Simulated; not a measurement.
# DyPd3B, PBE: a self-consistent calculation at fixed positions

Program: an electronic-structure code (development build), plane waves with its own PAW datasets. The cell is strained, with displaced atoms. It was generated, and needn't be a real material.

## Input

Lengths are in Å, energies in eV and positions fractional. Keys for the starting density, mixing and convergence are left out.

```yaml
crystal:
  lattice:
    - [4.170866, 0.003581, -0.004054]
    - [0.003581, 4.185604, -0.025307]
    - [-0.004054, -0.025307, 4.151123]
  atoms:
    - { symbol: Dy, position: [0.973998, 0.022854, 0.995128] }
    - { symbol: Pd, position: [0.988144, 0.526753, 0.483029] }
    - { symbol: Pd, position: [0.531865, 0.009586, 0.521169] }
    - { symbol: Pd, position: [0.483283, 0.450677, 0.974194] }
    - { symbol: B, position: [0.524943, 0.531625, 0.491189] }
kpoints:
  mp_grid: { grid: [4, 4, 4], shift: [0.5, 0.0, 0.0] }
magnetization:
  spin_polarized: true
scf:
  occupations: { method: gaussian, width: 0.2633 }
hamiltonian:
  pseudopotentials: { kind: paw }
  xc: pbe
basis:
  ecutwfc: 420
```

## Result

- Free energy: -31681.8452 eV per cell, -6336.3690 eV per atom (its zero depends on the PAW datasets)
- Energy extrapolated to zero smearing: -31681.7264 eV per cell
- Valence electrons: 77
- k-points at the start of the run: 32
- Spin: collinear
- Total spin moment of the cell: about 4.8 μB

Electrons near each atom are the smooth valence density's integral over a sphere (radii in Å: Dy 1.40, Pd 1.40, B 1.15). The spheres may overlap, only waves up to 11 Å⁻¹ are summed, and the values aren't ionic charges. The spin moments are the program's own, from other spheres that don't overlap.

| Atom | Electrons | Spin moment, μB |
|---|---|---|
| Dy 1 | 17.99 | 4.65 |
| Pd 2 | 17.69 | 0.01 |
| Pd 3 | 17.72 | 0.01 |
| Pd 4 | 17.68 | 0.01 |
| B 5 | 3.46 | 0.01 |

Long-wave Fourier components of the smooth valence density, as its integral over the cell times exp(-iG·r), in electrons:

| h k l | d, Å | Re | Im |
|---|---|---|---|
| 0 1 0 | 4.185 | -0.20 | -4.61 |
| 1 0 0 | 4.171 | -0.80 | 5.23 |
| 0 0 1 | 4.151 | -0.92 | 3.03 |
| 0 1 -1 | 2.965 | 1.74 | -8.23 |
| 1 1 0 | 2.957 | 1.63 | 8.45 |
| 1 -1 0 | 2.952 | 1.91 | 0.33 |
| 1 0 -1 | 2.945 | 2.12 | 1.60 |
| 1 0 1 | 2.939 | 1.96 | -6.62 |
| 0 1 1 | 2.929 | 3.60 | -5.34 |
| 1 1 -1 | 2.420 | 37.6 | -0.44 |
| 1 -1 1 | 2.414 | 36.4 | 3.69 |
| 1 -1 -1 | 2.397 | 36.6 | 0.69 |
| 1 1 1 | 2.397 | 35.5 | 2.48 |
| 0 2 0 | 2.093 | 30.9 | -1.77 |

This state isn't known to be the ground state. An open f shell has many self-consistent states, and a run often ends in a higher one.
